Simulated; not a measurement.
# Ni4Eu2Ga6, a composed functional: a self-consistent calculation at fixed positions

Program: an electronic-structure code (development build), plane waves with its own PAW datasets. The cell is a known structure type with other elements put in, at an estimated volume. It was generated, and needn't be a real material.

## Input

Lengths are in Å, energies in eV and positions fractional. Keys for the starting density, mixing and convergence are left out.

```yaml
crystal:
  lattice:
    - [5.02141, 3.813911, 0.0]
    - [5.02141, -3.813911, 0.0]
    - [0.0, 0.0, -5.148359]
  atoms:
    - { symbol: Ni, position: [0.209, 0.209, 0.0] }
    - { symbol: Ni, position: [0.791, 0.791, 0.5] }
    - { symbol: Ni, position: [0.791, 0.791, 0.0] }
    - { symbol: Ni, position: [0.209, 0.209, 0.5] }
    - { symbol: Eu, position: [0.337, 0.663, 0.75] }
    - { symbol: Eu, position: [0.663, 0.337, 0.25] }
    - { symbol: Ga, position: [0.551, 0.079, 0.75] }
    - { symbol: Ga, position: [0.449, 0.921, 0.25] }
    - { symbol: Ga, position: [0.079, 0.551, 0.25] }
    - { symbol: Ga, position: [0.921, 0.449, 0.75] }
    - { symbol: Ga, position: [0.935, 0.065, 0.75] }
    - { symbol: Ga, position: [0.065, 0.935, 0.25] }
kpoints:
  mp_grid: { grid: [3, 3, 4], shift: [0.0, 0.0, 0.0] }
magnetization:
  spin_polarized: false
scf:
  occupations: { method: fermi_dirac }
  lower_state_search: standard
hamiltonian:
  pseudopotentials: { kind: paw }
  xc: { exchange: r2scan, correlation: pbe }
basis:
  ecutwfc: 500
```

## Result

- Free energy: -63666.5042 eV per cell, -5305.5420 eV per atom (its zero depends on the PAW datasets)
- Energy extrapolated to zero smearing: -63666.3515 eV per cell
- Valence electrons: 184
- k-points at the start of the run: 12
- Spin: not polarised

Electrons near each atom are the smooth valence density's integral over a sphere (radii in Å: Ni 1.38, Eu 1.40, Ga 1.40). The spheres may overlap, only waves up to 11 Å⁻¹ are summed, and the values aren't ionic charges.

| Atom | Electrons |
|---|---|
| Ni 1 | 17.90 |
| Ni 2 | 17.90 |
| Ni 3 | 17.90 |
| Ni 4 | 17.90 |
| Eu 5 | 14.66 |
| Eu 6 | 14.66 |
| Ga 7 | 12.33 |
| Ga 8 | 12.33 |
| Ga 9 | 12.33 |
| Ga 10 | 12.33 |
| Ga 11 | 12.43 |
| Ga 12 | 12.43 |

Long-wave Fourier components of the smooth valence density, as its integral over the cell times exp(-iG·r), in electrons:

| h k l | d, Å | Re | Im |
|---|---|---|---|
| 0 1 0 | 6.074 | 22.0 | 0.00 |
| 1 0 0 | 6.074 | 22.0 | 0.00 |
| 1 1 0 | 5.021 | -38.1 | 0.00 |
| 0 1 1 | 3.928 | 4.58 | 0.00 |
| 0 1 -1 | 3.928 | -4.58 | 0.00 |
| 1 0 1 | 3.928 | -4.58 | 0.00 |
| 1 0 -1 | 3.928 | 4.58 | 0.00 |
| 1 -1 0 | 3.814 | 23.4 | 0.00 |
| 1 2 0 | 3.065 | -28.5 | 0.00 |
| 2 1 0 | 3.065 | -28.5 | 0.00 |
| 1 -1 1 | 3.065 | -24.2 | 0.00 |
| 1 -1 -1 | 3.065 | 24.2 | 0.00 |
| 0 2 0 | 3.037 | -19.6 | 0.00 |
| 2 0 0 | 3.037 | -19.6 | 0.00 |

This state isn't known to be the ground state.
